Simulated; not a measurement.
# Ag5Br5, PBE: a self-consistent calculation at fixed positions

Program: an electronic-structure code (development build), plane waves with its own PAW datasets. The cell is a slab in vacuum. It was generated, and needn't be a real material.

## Input

Lengths are in Å, energies in eV and positions fractional. Keys for the starting density, mixing and convergence are left out.

```yaml
crystal:
  lattice:
    - [4.108246, 0.0, 0.0]
    - [2.05146, -3.601886, 0.0]
    - [0.0, 0.0, 28.990795]
  atoms:
    - { symbol: Ag, position: [0.055747, 0.07509, 0.03171] }
    - { symbol: Ag, position: [0.463196, 0.364665, 0.143984] }
    - { symbol: Ag, position: [0.744511, 0.723587, 0.265025] }
    - { symbol: Ag, position: [0.148438, 0.979618, 0.383815] }
    - { symbol: Ag, position: [0.483021, 0.283513, 0.496768] }
    - { symbol: Br, position: [0.771201, 0.71968, 0.093058] }
    - { symbol: Br, position: [0.130398, 0.994918, 0.204752] }
    - { symbol: Br, position: [0.481591, 0.333404, 0.323772] }
    - { symbol: Br, position: [0.813032, 0.593056, 0.4412] }
    - { symbol: Br, position: [0.127461, 0.957155, 0.555058] }
kpoints:
  mp_grid: { grid: [5, 5, 1], shift: [0.0, 0.0, 0.0] }
magnetization:
  spin_polarized: false
scf:
  occupations: { method: fermi_dirac }
  lower_state_search: "off"
hamiltonian:
  pseudopotentials: { kind: paw }
  xc: pbe
basis:
  ecutwfc: 420
```

## Result

- Free energy: -51870.1876 eV per cell, -5187.0188 eV per atom (its zero depends on the PAW datasets)
- Energy extrapolated to zero smearing: -51870.1237 eV per cell
- Valence electrons: 130
- k-points at the start of the run: 13
- Spin: not polarised

Electrons near each atom are the smooth valence density's integral over a sphere (radii in Å: Ag 1.40, Br 1.40). The spheres may overlap, only waves up to 11 Å⁻¹ are summed, and the values aren't ionic charges.

| Atom | Electrons |
|---|---|
| Ag 1 | 17.77 |
| Ag 2 | 17.87 |
| Ag 3 | 17.84 |
| Ag 4 | 17.84 |
| Ag 5 | 17.82 |
| Br 6 | 6.06 |
| Br 7 | 6.05 |
| Br 8 | 6.05 |
| Br 9 | 6.05 |
| Br 10 | 5.93 |

Long-wave Fourier components of the smooth valence density, as its integral over the cell times exp(-iG·r), in electrons:

| h k l | d, Å | Re | Im |
|---|---|---|---|
| 0 0 1 | 28.991 | -13.0 | -67.2 |
| 0 0 2 | 14.495 | 18.1 | -6.83 |
| 0 0 3 | 9.664 | -9.85 | -17.3 |
| 0 0 4 | 7.248 | 11.6 | -10.3 |
| 0 0 5 | 5.798 | -5.29 | -4.21 |
| 0 0 6 | 4.832 | 8.76 | -9.23 |
| 0 0 7 | 4.141 | 6.15 | 6.05 |
| 0 0 8 | 3.624 | 31.9 | -31.3 |
| 0 1 0 | 3.602 | 13.7 | -11.5 |
| 0 1 1 | 3.574 | 4.91 | -1.34 |
| 0 1 -1 | 3.574 | -4.70 | 1.29 |
| 1 0 0 | 3.570 | -3.20 | -5.50 |
| 1 1 0 | 3.568 | 14.1 | -0.23 |
| 1 0 1 | 3.543 | 15.3 | 7.92 |

This state isn't known to be the ground state.
